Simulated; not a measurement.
# InP, LDA: a self-consistent calculation at fixed positions

Program: an electronic-structure code (development build), plane waves with its own PAW datasets. The system is an isolated atom, molecule or cluster in a periodic box.

## Input

Lengths are in Å, energies in eV and positions fractional. Keys for the starting density, mixing and convergence are left out.

```yaml
crystal:
  lattice:
    - [12.270476, 0.0, 0.0]
    - [0.0, 12.270476, 0.0]
    - [0.0, 0.0, 12.270476]
  atoms:
    - { symbol: In, position: [0.5, 0.5, 0.393573163], spin: 1.0 }
    - { symbol: P, position: [0.5, 0.5, 0.606426837], spin: 1.0 }
kpoints:
  mp_grid: { grid: [1, 1, 1], shift: [0.0, 0.0, 0.0] }
magnetization:
  spin_polarized: true
scf:
  occupations: { method: fermi_dirac }
hamiltonian:
  pseudopotentials: { kind: paw }
  xc: lda
basis:
  ecutwfc: 420
```

## Result

- Free energy: -6178.2553 eV per cell, -3089.1277 eV per atom (its zero depends on the PAW datasets)
- Energy extrapolated to zero smearing: -6178.1707 eV per cell
- Valence electrons: 18
- k-points at the start of the run: 1
- Spin: collinear
- Total spin moment of the cell: about 2.0 μB

Electrons near each atom are the smooth valence density's integral over a sphere (radii in Å: In 1.40, P 1.39). The spheres may overlap, only waves up to 11 Å⁻¹ are summed, and the values aren't ionic charges. The spin moments are the program's own, from other spheres that don't overlap.

| Atom | Electrons | Spin moment, μB |
|---|---|---|
| In 1 | 11.32 | 0.05 |
| P 2 | 3.94 | 0.92 |

Long-wave Fourier components of the smooth valence density, as its integral over the cell times exp(-iG·r), in electrons:

| h k l | d, Å | Re | Im |
|---|---|---|---|
| 0 0 1 | 12.271 | -13.4 | -4.60 |
| 0 1 0 | 12.271 | -17.2 | 0.00 |
| 1 0 0 | 12.271 | -17.2 | 0.00 |
| 0 1 1 | 8.677 | 12.8 | 4.54 |
| 0 1 -1 | 8.677 | 12.8 | -4.54 |
| 1 0 1 | 8.677 | 12.8 | 4.54 |
| 1 0 -1 | 8.677 | 12.8 | -4.54 |
| 1 1 0 | 8.677 | 16.4 | 0.00 |
| 1 -1 0 | 8.677 | 16.4 | 0.00 |
| 1 1 1 | 7.084 | -12.3 | -4.48 |
| 1 1 -1 | 7.084 | -12.3 | 4.48 |
| 1 -1 1 | 7.084 | -12.3 | -4.48 |
| 1 -1 -1 | 7.084 | -12.3 | 4.48 |
| 0 0 2 | 6.135 | 3.40 | 6.75 |

This state isn't known to be the ground state.
